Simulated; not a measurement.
# NaBr, HSE06: a self-consistent calculation at fixed positions

Program: an electronic-structure code (development build), plane waves with its own PAW datasets. The cell is a known structure type with other elements put in, then strained and with its atoms displaced. It was generated, and needn't be a real material.

## Input

Lengths are in Å, energies in eV and positions fractional. Keys for the starting density, mixing and convergence are left out.

```yaml
crystal:
  lattice:
    - [0.036639, 3.037177, 3.059906]
    - [3.046599, 0.012422, 3.084124]
    - [3.035483, 3.050279, 0.023537]
  atoms:
    - { symbol: Na, position: [0.919068, 0.071275, 0.947156] }
    - { symbol: Br, position: [0.45341, 0.523314, 0.607925] }
kpoints:
  mp_grid: { grid: [3, 3, 3], shift: [0, 0, 0] }
magnetization:
  spin_polarized: false
scf:
  occupations: { method: fermi_dirac }
hamiltonian:
  pseudopotentials: { kind: paw }
  xc: hse06
basis:
  ecutwfc: 420
```

## Result

The hybrid ran on the mesh above. Its free energy and density were then corrected to a 5×5×5 mesh, by adding the change that a PBE run showed between the two meshes.

- Free energy: -4274.6304 eV per cell, -2137.3152 eV per atom (its zero depends on the PAW datasets)
- Valence electrons: 16
- k-points at the start of the run: 14
- Spin: not polarised

Electrons near each atom are the smooth valence density's integral over a sphere (radii in Å: Na 1.40, Br 1.40). The spheres may overlap, only waves up to 11 Å⁻¹ are summed, and the values aren't ionic charges.

| Atom | Electrons |
|---|---|
| Na 1 | 8.33 |
| Br 2 | 6.17 |

Long-wave Fourier components of the smooth valence density, as the integral over the cell of the density times exp(-iG·r), in electrons:

| h k l | d, Å | Re | Im |
|---|---|---|---|
| 1 1 1 | 3.538 | 3.25 | 4.67 |
| 0 1 0 | 3.519 | 2.61 | -2.51 |
| 0 0 1 | 3.502 | 3.74 | 4.68 |
| 1 0 0 | 3.482 | 2.56 | 2.35 |
| 1 1 0 | 3.060 | 9.68 | 0.84 |
| 1 0 1 | 3.037 | 7.18 | 3.85 |
| 0 1 1 | 3.022 | 8.61 | -2.92 |
| 1 2 1 | 2.167 | 6.51 | -1.00 |
| 0 1 -1 | 2.156 | 4.92 | -3.42 |
| 2 1 1 | 2.155 | 4.53 | 4.16 |
| 1 1 2 | 2.151 | 4.57 | 2.75 |
| 1 0 -1 | 2.134 | 6.09 | 1.83 |
| 1 -1 0 | 2.134 | 4.14 | 4.99 |
| 2 2 1 | 1.851 | 4.14 | 2.39 |

This state isn't known to be the ground state.
